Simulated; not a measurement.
# Mg7Se, r2SCAN: a self-consistent calculation at fixed positions

Program: an electronic-structure code (development build), plane waves with its own PAW datasets. The cell is a crystal's, with a point defect. It was generated, and needn't be a real material.

## Input

Lengths are in Å, energies in eV and positions fractional. Keys for the starting density, mixing and convergence are left out.

```yaml
crystal:
  lattice:
    - [4.890339, 2.876127, 0.027404]
    - [-3.249979, 5.734505, 0.010857]
    - [0.017841, 0.020478, 5.346114]
  atoms:
    - { symbol: Mg, position: [0.175015, 0.248967, 0.248493] }
    - { symbol: Se, position: [0.166184, 0.763119, 0.259936] }
    - { symbol: Mg, position: [0.671252, 0.006396, 0.222361] }
    - { symbol: Mg, position: [0.633513, 0.517024, 0.229638] }
    - { symbol: Mg, position: [0.312488, 0.519682, 0.77371] }
    - { symbol: Mg, position: [0.341696, 0.015727, 0.762913] }
    - { symbol: Mg, position: [0.82429, 0.254039, 0.738387] }
    - { symbol: Mg, position: [0.840304, 0.762154, 0.758584] }
kpoints:
  mp_grid: { grid: [3, 3, 4], shift: [0.0, 0.5, 0.5] }
magnetization:
  spin_polarized: false
scf:
  occupations: { method: fermi_dirac }
  lower_state_search: "off"
hamiltonian:
  pseudopotentials: { kind: paw }
  xc: r2scan
total_charge: 2
basis:
  ecutwfc: 500
```

## Result

- Free energy: -18973.9265 eV per cell, -2371.7408 eV per atom (its zero depends on the PAW datasets)
- Energy extrapolated to zero smearing: -18973.8752 eV per cell
- Valence electrons: 84
- k-points at the start of the run: 18
- Spin: not polarised

Electrons near each atom are the smooth valence density's integral over a sphere (radii in Å: Mg 1.40, Se 1.40). The spheres may overlap, only waves up to 11 Å⁻¹ are summed, and the values aren't ionic charges.

| Atom | Electrons |
|---|---|
| Mg 1 | 8.64 |
| Se 2 | 14.71 |
| Mg 3 | 8.64 |
| Mg 4 | 8.62 |
| Mg 5 | 8.63 |
| Mg 6 | 8.63 |
| Mg 7 | 8.67 |
| Mg 8 | 8.65 |

Long-wave Fourier components of the smooth valence density, as its integral over the cell times exp(-iG·r), in electrons:

| h k l | d, Å | Re | Im |
|---|---|---|---|
| 0 1 0 | 6.591 | 1.79 | 6.26 |
| 1 0 0 | 5.673 | 1.61 | -6.04 |
| 0 0 1 | 5.346 | 3.66 | -5.23 |
| 1 1 0 | 4.334 | 5.45 | 4.41 |
| 1 -1 0 | 4.266 | -3.38 | -2.04 |
| 0 1 1 | 4.158 | 5.01 | -0.33 |
| 0 1 -1 | 4.145 | -5.37 | 0.88 |
| 1 0 1 | 3.909 | -7.74 | 0.28 |
| 1 0 -1 | 3.872 | 2.68 | 1.33 |
| 1 1 1 | 3.382 | -0.68 | -4.54 |
| 1 1 -1 | 3.351 | -2.08 | 6.56 |
| 1 -1 1 | 3.343 | -0.63 | 0.72 |
| 1 -1 -1 | 3.326 | 3.81 | 1.34 |
| 0 2 0 | 3.295 | -4.60 | -2.09 |

This state isn't known to be the ground state.
